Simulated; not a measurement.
# Ca3Cd, a composed functional: a self-consistent calculation at fixed positions

Program: an electronic-structure code (development build), plane waves with its own PAW datasets. The cell is a known structure type with other elements put in, at an estimated volume. It was generated, and needn't be a real material.

## Input

Lengths are in Å, energies in eV and positions fractional. Keys for the starting density, mixing and convergence are left out.

```yaml
crystal:
  lattice:
    - [4.7308, 0.0, 0.0]
    - [0.0, 4.7308, 0.0]
    - [0.0, 0.0, 4.7308]
  atoms:
    - { symbol: Ca, position: [0.0, 0.5, 0.5] }
    - { symbol: Ca, position: [0.5, 0.0, 0.5] }
    - { symbol: Ca, position: [0.5, 0.5, 0.0] }
    - { symbol: Cd, position: [0.0, 0.0, 0.0] }
kpoints:
  mp_grid: { grid: [4, 4, 4], shift: [0.0, 0.0, 0.0] }
magnetization:
  spin_polarized: false
scf:
  occupations: { method: fermi_dirac, width: 0.086 }
  lower_state_search: "off"
hamiltonian:
  pseudopotentials: { kind: paw }
  xc: { exchange: rpw86, correlation: pbe }
basis:
  ecutwfc: 420
```

## Result

- Free energy: -13808.7546 eV per cell, -3452.1886 eV per atom (its zero depends on the PAW datasets)
- Energy extrapolated to zero smearing: -13808.7028 eV per cell
- Valence electrons: 50
- k-points at the start of the run: 10
- Spin: not polarised

Electrons near each atom are the smooth valence density's integral over a sphere (radii in Å: Ca 1.40, Cd 1.40). The spheres may overlap, only waves up to 11 Å⁻¹ are summed, and the values aren't ionic charges.

| Atom | Electrons |
|---|---|
| Ca 1 | 8.54 |
| Ca 2 | 8.54 |
| Ca 3 | 8.54 |
| Cd 4 | 18.83 |

Long-wave Fourier components of the smooth valence density, as its integral over the cell times exp(-iG·r), in electrons:

| h k l | d, Å | Re | Im |
|---|---|---|---|
| 0 0 1 | 4.731 | 9.27 | 0.00 |
| 0 1 0 | 4.731 | 9.27 | 0.00 |
| 1 0 0 | 4.731 | 9.27 | 0.00 |
| 0 1 1 | 3.345 | 8.41 | 0.00 |
| 0 1 -1 | 3.345 | 8.41 | 0.00 |
| 1 0 1 | 3.345 | 8.41 | 0.00 |
| 1 0 -1 | 3.345 | 8.41 | 0.00 |
| 1 1 0 | 3.345 | 8.41 | 0.00 |
| 1 -1 0 | 3.345 | 8.41 | 0.00 |
| 1 1 1 | 2.731 | 27.8 | 0.00 |
| 1 1 -1 | 2.731 | 27.8 | 0.00 |
| 1 -1 1 | 2.731 | 27.8 | 0.00 |
| 1 -1 -1 | 2.731 | 27.8 | 0.00 |
| 0 0 2 | 2.365 | 24.6 | 0.00 |

This state isn't known to be the ground state.
